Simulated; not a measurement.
# Nd4Mg4Ni4, a composed functional: a self-consistent calculation at fixed positions

Program: an electronic-structure code (development build), plane waves with its own PAW datasets. The cell is a known structure type with other elements put in, then strained and with its atoms displaced. It was generated, and needn't be a real material.

## Input

Lengths are in Å, energies in eV and positions fractional. Keys for the starting density, mixing and convergence are left out.

```yaml
crystal:
  lattice:
    - [7.531268, 0.015731, -0.001131]
    - [0.009151, 4.385738, 0.001294]
    - [-0.001319, 0.002594, 8.806406]
  atoms:
    - { symbol: Nd, position: [0.02633, 0.228284, 0.68483] }
    - { symbol: Nd, position: [0.451418, 0.72269, 0.174389] }
    - { symbol: Nd, position: [0.518324, 0.216534, 0.813282] }
    - { symbol: Nd, position: [0.951531, 0.717842, 0.339559] }
    - { symbol: Mg, position: [0.166995, 0.249316, 0.068893] }
    - { symbol: Mg, position: [0.366452, 0.710408, 0.555408] }
    - { symbol: Mg, position: [0.648232, 0.168484, 0.446804] }
    - { symbol: Mg, position: [0.839671, 0.80228, 0.938931] }
    - { symbol: Ni, position: [0.287498, 0.2208, 0.370688] }
    - { symbol: Ni, position: [0.222996, 0.741197, 0.876891] }
    - { symbol: Ni, position: [0.764401, 0.214157, 0.137622] }
    - { symbol: Ni, position: [0.728742, 0.759452, 0.64257] }
kpoints:
  mp_grid: { grid: [3, 4, 2], shift: [0.0, 0.5, 0.5] }
magnetization:
  spin_polarized: false
scf:
  occupations: { method: cold, width: 0.0797 }
  lower_state_search: "off"
hamiltonian:
  pseudopotentials: { kind: paw }
  xc:
    exchange: { pbe: { weight: 1.0, kappa: 0.486, mu: 0.1724 } }
    correlation: pbesol
basis:
  ecutwfc: 420
```

## Result

- Free energy: -60081.2608 eV per cell, -5006.7717 eV per atom (its zero depends on the PAW datasets)
- Energy extrapolated to zero smearing: -60081.2190 eV per cell
- Valence electrons: 168
- k-points at the start of the run: 12
- Spin: not polarised

Electrons near each atom are the smooth valence density's integral over a sphere (radii in Å: Nd 1.40, Mg 1.40, Ni 1.38). The spheres may overlap, only waves up to 11 Å⁻¹ are summed, and the values aren't ionic charges.

| Atom | Electrons |
|---|---|
| Nd 1 | 11.46 |
| Nd 2 | 11.49 |
| Nd 3 | 11.49 |
| Nd 4 | 11.45 |
| Mg 5 | 8.94 |
| Mg 6 | 8.94 |
| Mg 7 | 9.02 |
| Mg 8 | 8.97 |
| Ni 9 | 17.37 |
| Ni 10 | 17.37 |
| Ni 11 | 17.33 |
| Ni 12 | 17.45 |

Long-wave Fourier components of the smooth valence density, as its integral over the cell times exp(-iG·r), in electrons:

| h k l | d, Å | Re | Im |
|---|---|---|---|
| 0 0 1 | 8.806 | -0.67 | 0.88 |
| 1 0 0 | 7.531 | -4.11 | 0.23 |
| 1 0 -1 | 5.724 | 8.69 | -4.67 |
| 1 0 1 | 5.723 | 5.36 | -0.91 |
| 0 0 2 | 4.403 | -4.96 | 0.50 |
| 0 1 0 | 4.386 | 11.0 | 0.92 |
| 0 1 1 | 3.927 | -25.2 | 0.67 |
| 0 1 -1 | 3.925 | 25.6 | 0.58 |
| 1 0 -2 | 3.802 | -35.6 | -5.49 |
| 1 0 2 | 3.801 | 35.1 | -1.93 |
| 1 1 0 | 3.797 | -3.28 | 10.7 |
| 1 -1 0 | 3.783 | 1.10 | 7.39 |
| 2 0 0 | 3.766 | -37.6 | 6.14 |
| 1 1 1 | 3.487 | 22.3 | 1.37 |

This state isn't known to be the ground state.
